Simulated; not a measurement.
# SmH, a composed functional: a self-consistent calculation at fixed positions

Program: an electronic-structure code (development build), plane waves with its own PAW datasets. The cell is a known structure type with other elements put in, at an estimated volume. It was generated, and needn't be a real material.

## Input

Lengths are in Å, energies in eV and positions fractional. Keys for the starting density, mixing and convergence are left out.

```yaml
crystal:
  lattice:
    - [0.0, 2.623009, 2.623009]
    - [2.623009, 0.0, 2.623009]
    - [2.623009, 2.623009, 0.0]
  atoms:
    - { symbol: Sm, position: [0.0, 0.0, 0.0] }
    - { symbol: H, position: [0.5, 0.5, 0.5] }
kpoints:
  mp_grid: { grid: [6, 6, 6], shift: [0.0, 0.0, 0.0] }
magnetization:
  spin_polarized: false
scf:
  occupations: { method: cold, width: 0.1412 }
  lower_state_search: "off"
hamiltonian:
  pseudopotentials: { kind: paw }
  xc:
    exchange: { pbe: { weight: 1.0, kappa: 0.511, mu: 0.1578 } }
    correlation: pbesol
basis:
  ecutwfc: 420
```

## Result

- Free energy: -8191.1646 eV per cell, -4095.5823 eV per atom (its zero depends on the PAW datasets)
- Energy extrapolated to zero smearing: -8191.1189 eV per cell
- Valence electrons: 17
- k-points at the start of the run: 16
- Spin: not polarised

Electrons near each atom are the smooth valence density's integral over a sphere (radii in Å: Sm 1.40, H 0.66). The spheres may overlap, only waves up to 11 Å⁻¹ are summed, and the values aren't ionic charges.

| Atom | Electrons |
|---|---|
| Sm 1 | 13.70 |
| H 2 | 0.59 |

Long-wave Fourier components of the smooth valence density, as its integral over the cell times exp(-iG·r), in electrons:

| h k l | d, Å | Re | Im |
|---|---|---|---|
| 0 0 1 | 3.029 | 8.04 | 0.00 |
| 0 1 0 | 3.029 | 8.04 | 0.00 |
| 1 0 0 | 3.029 | 8.04 | 0.00 |
| 1 1 1 | 3.029 | 8.04 | 0.00 |
| 0 1 1 | 2.623 | 8.10 | 0.00 |
| 1 0 1 | 2.623 | 8.10 | 0.00 |
| 1 1 0 | 2.623 | 8.10 | 0.00 |
| 0 1 -1 | 1.855 | 4.84 | 0.00 |
| 1 0 -1 | 1.855 | 4.84 | 0.00 |
| 1 1 2 | 1.855 | 4.84 | 0.00 |
| 1 2 1 | 1.855 | 4.84 | 0.00 |
| 1 -1 0 | 1.855 | 4.84 | 0.00 |
| 2 1 1 | 1.855 | 4.84 | 0.00 |
| 0 1 2 | 1.582 | 2.79 | 0.00 |

This state isn't known to be the ground state.
